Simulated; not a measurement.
# Mo2Sm2S4O2, a composed functional: a self-consistent calculation at fixed positions

Program: an electronic-structure code (development build), plane waves with its own PAW datasets. The cell is disordered. It was generated, and needn't be a real material.

## Input

Lengths are in Å, energies in eV and positions fractional. Keys for the starting density, mixing and convergence are left out.

```yaml
crystal:
  lattice:
    - [5.62244, -0.057164, 0.136859]
    - [-0.799507, 5.753517, -0.165336]
    - [0.074219, 0.636053, 5.372294]
  atoms:
    - { symbol: Mo, position: [0.61922, 0.980507, 0.570376] }
    - { symbol: Mo, position: [0.742329, 0.484195, 0.672821] }
    - { symbol: Sm, position: [0.508606, 0.566781, 0.1706] }
    - { symbol: Sm, position: [0.209852, 0.305373, 0.68567] }
    - { symbol: S, position: [0.599514, 0.125465, 0.074984] }
    - { symbol: S, position: [0.933794, 0.348739, 0.238101] }
    - { symbol: O, position: [0.878982, 0.766202, 0.365187] }
    - { symbol: O, position: [0.06963, 0.026749, 0.36047] }
    - { symbol: S, position: [0.927832, 0.965941, 0.019963] }
    - { symbol: S, position: [0.2941, 0.896403, 0.921544] }
kpoints:
  mp_grid: { grid: [3, 3, 4], shift: [0.5, 0.5, 0.0] }
magnetization:
  spin_polarized: false
scf:
  occupations: { method: fermi_dirac, width: 0.0153 }
  lower_state_search: "off"
hamiltonian:
  pseudopotentials: { kind: paw }
  xc: { exchange: { rpw86: 0.66, pbe: 0.34 }, correlation: lda }
basis:
  ecutwfc: 420
```

## Result

- Free energy: -31626.1005 eV per cell, -3162.6101 eV per atom (its zero depends on the PAW datasets)
- Energy extrapolated to zero smearing: -31626.0962 eV per cell
- Valence electrons: 96
- k-points at the start of the run: 19
- Spin: not polarised

Electrons near each atom are the smooth valence density's integral over a sphere (radii in Å: Mo 1.40, Sm 1.40, S 1.32, O 0.95). The spheres may overlap, only waves up to 11 Å⁻¹ are summed, and the values aren't ionic charges.

| Atom | Electrons |
|---|---|
| Mo 1 | 12.36 |
| Mo 2 | 12.53 |
| Sm 3 | 13.87 |
| Sm 4 | 13.87 |
| S 5 | 5.64 |
| S 6 | 5.42 |
| O 7 | 5.60 |
| O 8 | 5.55 |
| S 9 | 5.61 |
| S 10 | 5.65 |

Long-wave Fourier components of the smooth valence density, as its integral over the cell times exp(-iG·r), in electrons:

| h k l | d, Å | Re | Im |
|---|---|---|---|
| 0 1 0 | 5.722 | -1.49 | -5.49 |
| 1 0 0 | 5.555 | -6.33 | 11.2 |
| 0 0 1 | 5.383 | -8.64 | 2.24 |
| 1 -1 0 | 4.329 | 15.3 | 3.13 |
| 0 1 1 | 4.116 | 9.20 | 1.85 |
| 1 0 1 | 3.967 | -0.85 | -7.20 |
| 1 0 -1 | 3.772 | -8.64 | -5.61 |
| 0 1 -1 | 3.751 | -14.0 | 4.22 |
| 1 1 0 | 3.713 | -3.40 | -7.79 |
| 1 -1 -1 | 3.426 | -2.83 | 6.10 |
| 1 -1 1 | 3.323 | 0.67 | -7.42 |
| 1 1 1 | 3.200 | 16.4 | -18.9 |
| 1 1 -1 | 2.931 | 12.6 | 13.9 |
| 0 2 0 | 2.861 | 15.3 | 5.00 |

This state isn't known to be the ground state.
